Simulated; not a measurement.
# Ni2F6, r2SCAN +U with spin-orbit coupling: a self-consistent calculation at fixed positions

Program: an electronic-structure code (development build), plane waves with its own PAW datasets. The cell is a known structure type with other elements put in, then strained and with its atoms displaced. It was generated, and needn't be a real material.

## Input

Lengths are in Å, energies in eV and positions fractional. Keys for the starting density, mixing and convergence are left out.

```yaml
crystal:
  lattice:
    - [0.080316, -2.837883, 4.081568]
    - [2.23162, -1.638632, -4.03527]
    - [3.037131, 1.528292, 4.065938]
  atoms:
    - { symbol: Ni, position: [0.980944, 0.002362, 0.003379], spin: 2, spin_axis: [0.57303, 0.28835, 0.76713] }
    - { symbol: Ni, position: [0.469933, 0.476354, 0.525665], spin: 2, spin_axis: [0.57303, 0.28835, 0.76713] }
    - { symbol: F, position: [0.39099, 0.888235, 0.752683] }
    - { symbol: F, position: [0.101502, 0.268257, 0.743723] }
    - { symbol: F, position: [0.737818, 0.607646, 0.760818] }
    - { symbol: F, position: [0.582497, 0.115387, 0.264364] }
    - { symbol: F, position: [0.885866, 0.735385, 0.247355] }
    - { symbol: F, position: [0.244423, 0.388225, 0.247565] }
kpoints:
  mp_grid: { grid: [4, 5, 4], shift: [0.5, 0.0, 0.5] }
magnetization:
  noncollinear: true
  spin_orbit: true
scf:
  occupations: { method: fermi_dirac }
hamiltonian:
  pseudopotentials: { kind: paw_fr }
  xc: r2scan
  hubbard:
    projectors: all-electron-ortho-atomic
    sites: [{ species: Ni, l: d, u_eff: 1.07 }]
basis:
  ecutwfc: 500
```

## Result

- Free energy: -16542.1233 eV per cell, -2067.7654 eV per atom (its zero depends on the PAW datasets)
- Energy extrapolated to zero smearing: -16542.0925 eV per cell
- Valence electrons: 78
- k-points at the start of the run: 80
- Spin: spinor wavefunctions
- Total spin moment of the cell: about (1.2, 0.6, 1.6) μB

Electrons near each atom are the smooth valence density's integral over a sphere (radii in Å: Ni 1.38, F 0.96). The spheres may overlap, only waves up to 11 Å⁻¹ are summed, and the values aren't ionic charges. The spin moments are the program's own, under a smooth weight round each atom that overlaps its neighbours', so an atom can show some of a neighbour's spin and they needn't add up to the total.

| Atom | Electrons | Spin moment (x, y, z), μB |
|---|---|---|
| Ni 1 | 17.54 | 0.79, 0.39, 1.05 |
| Ni 2 | 18.30 | 0.45, 0.23, 0.60 |
| F 3 | 6.67 | 0.02, 0.01, 0.03 |
| F 4 | 6.73 | 0.06, 0.03, 0.07 |
| F 5 | 6.68 | 0.04, 0.02, 0.05 |
| F 6 | 6.72 | 0.05, 0.02, 0.07 |
| F 7 | 6.64 | 0.00, 0.00, 0.00 |
| F 8 | 6.65 | 0.01, 0.01, 0.02 |

Eigenvalues of the Hubbard occupation matrices (spin and orbital together):

- Ni 1 3d: 0.16 0.18 0.81 0.92 0.99 0.99 0.99 1.00 1.00 1.00
- Ni 2 3d: 0.26 0.31 0.60 0.79 0.99 0.99 1.00 1.00 1.00 1.00

Long-wave Fourier components of the smooth valence density, as its integral over the cell times exp(-iG·r), in electrons:

| h k l | d, Å | Re | Im |
|---|---|---|---|
| 0 0 1 | 4.434 | 0.14 | 2.08 |
| 1 0 0 | 4.132 | -0.59 | -1.49 |
| 0 1 0 | 4.083 | -1.27 | -2.59 |
| 1 -1 1 | 4.060 | -1.58 | 2.72 |
| 1 0 1 | 3.671 | 31.0 | 2.14 |
| 0 1 -1 | 3.617 | 30.6 | 5.50 |
| 1 -1 0 | 3.547 | 30.5 | 2.00 |
| 1 -1 2 | 2.639 | 23.2 | -2.97 |
| 1 0 -1 | 2.629 | 22.2 | 6.03 |
| 0 1 1 | 2.624 | 21.2 | 0.08 |
| 1 1 0 | 2.519 | 8.22 | 4.51 |
| 2 -1 1 | 2.484 | 9.76 | 2.21 |
| 1 -2 1 | 2.446 | 10.4 | -2.42 |
| 1 0 2 | 2.285 | -0.52 | 1.56 |

This state isn't known to be the ground state.
